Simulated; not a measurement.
# As2I6, a composed functional: a self-consistent calculation at fixed positions

Program: an electronic-structure code (development build), plane waves with its own PAW datasets. The cell matches entry 9008098 of the Crystallography Open Database, at 1.025 times its volume per atom.

## Input

Lengths are in Å, energies in eV and positions fractional. Keys for the starting density, mixing and convergence are left out.

```yaml
crystal:
  lattice:
    - [8.33647004, 0.0, 0.0]
    - [5.16848036, 6.54090791, 0.0]
    - [5.16871224, 2.50338076, 6.04270578]
  atoms:
    - { symbol: As, position: [0.1985, 0.1985, 0.1985] }
    - { symbol: As, position: [0.8015, 0.8015, 0.8015] }
    - { symbol: I, position: [0.4307, 0.067, 0.7489] }
    - { symbol: I, position: [0.7489, 0.4307, 0.067] }
    - { symbol: I, position: [0.067, 0.7489, 0.4307] }
    - { symbol: I, position: [0.5693, 0.933, 0.2511] }
    - { symbol: I, position: [0.2511, 0.5693, 0.933] }
    - { symbol: I, position: [0.933, 0.2511, 0.5693] }
kpoints:
  mp_grid: { grid: [3, 3, 3], shift: [0.5, 0.5, 0.5] }
magnetization:
  spin_polarized: false
scf:
  occupations: { method: cold, width: 0.2577 }
  lower_state_search: "off"
hamiltonian:
  pseudopotentials: { kind: paw }
  xc: { exchange: b88, correlation: lyp }
basis:
  ecutwfc: 420
```

## Result

- Free energy: -54918.9295 eV per cell, -6864.8662 eV per atom (its zero depends on the PAW datasets)
- Energy extrapolated to zero smearing: -54918.9295 eV per cell
- Valence electrons: 132
- k-points at the start of the run: 14
- Spin: not polarised

Electrons near each atom are the smooth valence density's integral over a sphere (radii in Å: As 1.40, I 1.40). The spheres may overlap, only waves up to 11 Å⁻¹ are summed, and the values aren't ionic charges.

| Atom | Electrons |
|---|---|
| As 1 | 13.86 |
| As 2 | 13.86 |
| I 3 | 15.08 |
| I 4 | 15.08 |
| I 5 | 15.08 |
| I 6 | 15.08 |
| I 7 | 15.08 |
| I 8 | 15.08 |

Long-wave Fourier components of the smooth valence density, as its integral over the cell times exp(-iG·r), in electrons:

| h k l | d, Å | Re | Im |
|---|---|---|---|
| 1 1 1 | 7.204 | -20.6 | 0.00 |
| 1 0 0 | 6.043 | 8.33 | 0.00 |
| 0 1 0 | 6.043 | 8.33 | 0.00 |
| 0 0 1 | 6.043 | 8.33 | 0.00 |
| 1 0 1 | 5.439 | -25.3 | 0.00 |
| 0 1 1 | 5.439 | -25.3 | 0.00 |
| 1 1 0 | 5.438 | -25.3 | 0.00 |
| 2 1 1 | 4.099 | 10.6 | 0.00 |
| 1 2 1 | 4.099 | 10.6 | 0.00 |
| 1 1 2 | 4.099 | 10.6 | 0.00 |
| 1 -1 0 | 3.634 | -12.5 | 0.00 |
| 0 1 -1 | 3.634 | -12.5 | 0.00 |
| 1 0 -1 | 3.634 | -12.5 | 0.00 |
| 2 2 2 | 3.602 | -61.4 | 0.00 |

This state isn't known to be the ground state.
